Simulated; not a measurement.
# TiGaNi2, r2SCAN0: a self-consistent calculation at fixed positions

Program: an electronic-structure code (development build), plane waves with its own PAW datasets. The cell is a known structure type with other elements put in, then strained and with its atoms displaced. It was generated, and needn't be a real material.

## Input

Lengths are in Å, energies in eV and positions fractional. Keys for the starting density, mixing and convergence are left out.

```yaml
crystal:
  lattice:
    - [-0.004538, 2.961031, 2.93926]
    - [2.92312, -0.010662, 2.945385]
    - [2.918193, 2.962229, -0.005735]
  atoms:
    - { symbol: Ti, position: [0.454414, 0.508293, 0.485811] }
    - { symbol: Ga, position: [0.975178, 0.017502, 0.949373] }
    - { symbol: Ni, position: [0.219336, 0.283622, 0.274682] }
    - { symbol: Ni, position: [0.681397, 0.81374, 0.760218] }
kpoints:
  mp_grid: { grid: [3, 3, 3], shift: [0, 0, 0] }
magnetization:
  spin_polarized: false
scf:
  occupations: { method: cold, width: 0.1 }
hamiltonian:
  pseudopotentials: { kind: paw }
  xc: r2scan0
basis:
  ecutwfc: 500
```

## Result

The hybrid ran on the mesh above. Its free energy and density were then corrected to a 5×5×5 mesh, by adding the change that an r2SCAN run showed between the two meshes.

- Free energy: -17978.0634 eV per cell, -4494.5158 eV per atom (its zero depends on the PAW datasets)
- Valence electrons: 61
- k-points at the start of the run: 14
- Spin: not polarised

Electrons near each atom are the smooth valence density's integral over a sphere (radii in Å: Ti 1.40, Ga 1.40, Ni 1.38). The spheres may overlap, only waves up to 11 Å⁻¹ are summed, and the values aren't ionic charges.

| Atom | Electrons |
|---|---|
| Ti 1 | 11.05 |
| Ga 2 | 12.44 |
| Ni 3 | 18.06 |
| Ni 4 | 18.04 |

Long-wave Fourier components of the smooth valence density, as the integral over the cell of the density times exp(-iG·r), in electrons:

| h k l | d, Å | Re | Im |
|---|---|---|---|
| 0 1 0 | 3.409 | 4.39 | -1.50 |
| 0 0 1 | 3.401 | 0.03 | 2.49 |
| 1 0 0 | 3.399 | -1.28 | -1.79 |
| 1 1 1 | 3.392 | 3.62 | 0.72 |
| 1 0 1 | 2.967 | -11.7 | 1.38 |
| 1 1 0 | 2.945 | -11.3 | 1.92 |
| 0 1 1 | 2.923 | -8.92 | 13.1 |
| 0 1 -1 | 2.094 | 32.7 | -7.90 |
| 2 1 1 | 2.086 | 31.2 | 10.8 |
| 1 -1 0 | 2.086 | 28.9 | 15.8 |
| 1 1 2 | 2.079 | 31.1 | 1.89 |
| 1 2 1 | 2.075 | 31.5 | -5.54 |
| 1 0 -1 | 2.075 | 31.6 | 8.67 |
| 1 -1 1 | 1.789 | -2.67 | -0.58 |

This state isn't known to be the ground state. Spin polarisation was switched off, and a magnetic state may lie much lower.
